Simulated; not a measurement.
# TiEuSe2, PBE: a self-consistent calculation at fixed positions

Program: an electronic-structure code (development build), plane waves with its own PAW datasets. The cell is a known structure type with other elements put in, then strained and with its atoms displaced. It was generated, and needn't be a real material.

## Input

Lengths are in Å, energies in eV and positions fractional. Keys for the starting density, mixing and convergence are left out.

```yaml
crystal:
  lattice:
    - [1.927066, 3.291085, -0.010113]
    - [-1.868462, 3.257249, -0.003848]
    - [-1.900385, 1.058528, 7.470784]
  atoms:
    - { symbol: Ti, position: [0.988931, 0.995564, 0.006632] }
    - { symbol: Eu, position: [0.489782, 0.047418, 0.528082] }
    - { symbol: Se, position: [0.31307, 0.459438, 0.825916] }
    - { symbol: Se, position: [0.659532, 0.629385, 0.206555] }
kpoints:
  mp_grid: { grid: [6, 6, 3], shift: [0.5, 0.5, 0.5] }
magnetization:
  spin_polarized: false
scf:
  occupations: { method: fermi_dirac }
  lower_state_search: "off"
hamiltonian:
  pseudopotentials: { kind: paw }
  xc: pbe
basis:
  ecutwfc: 420
```

## Result

- Free energy: -22202.4767 eV per cell, -5550.6192 eV per atom (its zero depends on the PAW datasets)
- Energy extrapolated to zero smearing: -22202.0286 eV per cell
- Valence electrons: 61
- k-points at the start of the run: 54
- Spin: not polarised

Electrons near each atom are the smooth valence density's integral over a sphere (radii in Å: Ti 1.40, Eu 1.40, Se 1.40). The spheres may overlap, only waves up to 11 Å⁻¹ are summed, and the values aren't ionic charges.

| Atom | Electrons |
|---|---|
| Ti 1 | 10.95 |
| Eu 2 | 14.76 |
| Se 3 | 15.23 |
| Se 4 | 15.14 |

Long-wave Fourier components of the smooth valence density, as its integral over the cell times exp(-iG·r), in electrons:

| h k l | d, Å | Re | Im |
|---|---|---|---|
| 0 0 1 | 7.470 | 6.81 | 1.09 |
| 0 0 2 | 3.735 | 1.44 | -1.03 |
| 1 0 0 | 3.271 | -13.2 | -1.03 |
| 1 1 0 | 3.241 | -3.45 | 3.37 |
| 0 1 1 | 3.225 | 1.97 | 3.24 |
| 1 0 -1 | 3.178 | -4.73 | -0.96 |
| 1 1 1 | 3.139 | -3.67 | 2.65 |
| 0 1 0 | 3.128 | -1.47 | 2.61 |
| 1 0 1 | 2.843 | 29.8 | -1.05 |
| 1 1 -1 | 2.832 | 35.0 | -1.27 |
| 0 1 2 | 2.817 | 32.2 | -15.3 |
| 1 0 -2 | 2.668 | -6.42 | -4.01 |
| 1 1 2 | 2.638 | -12.4 | 9.82 |
| 0 1 -1 | 2.635 | -17.4 | 4.29 |

This state isn't known to be the ground state.
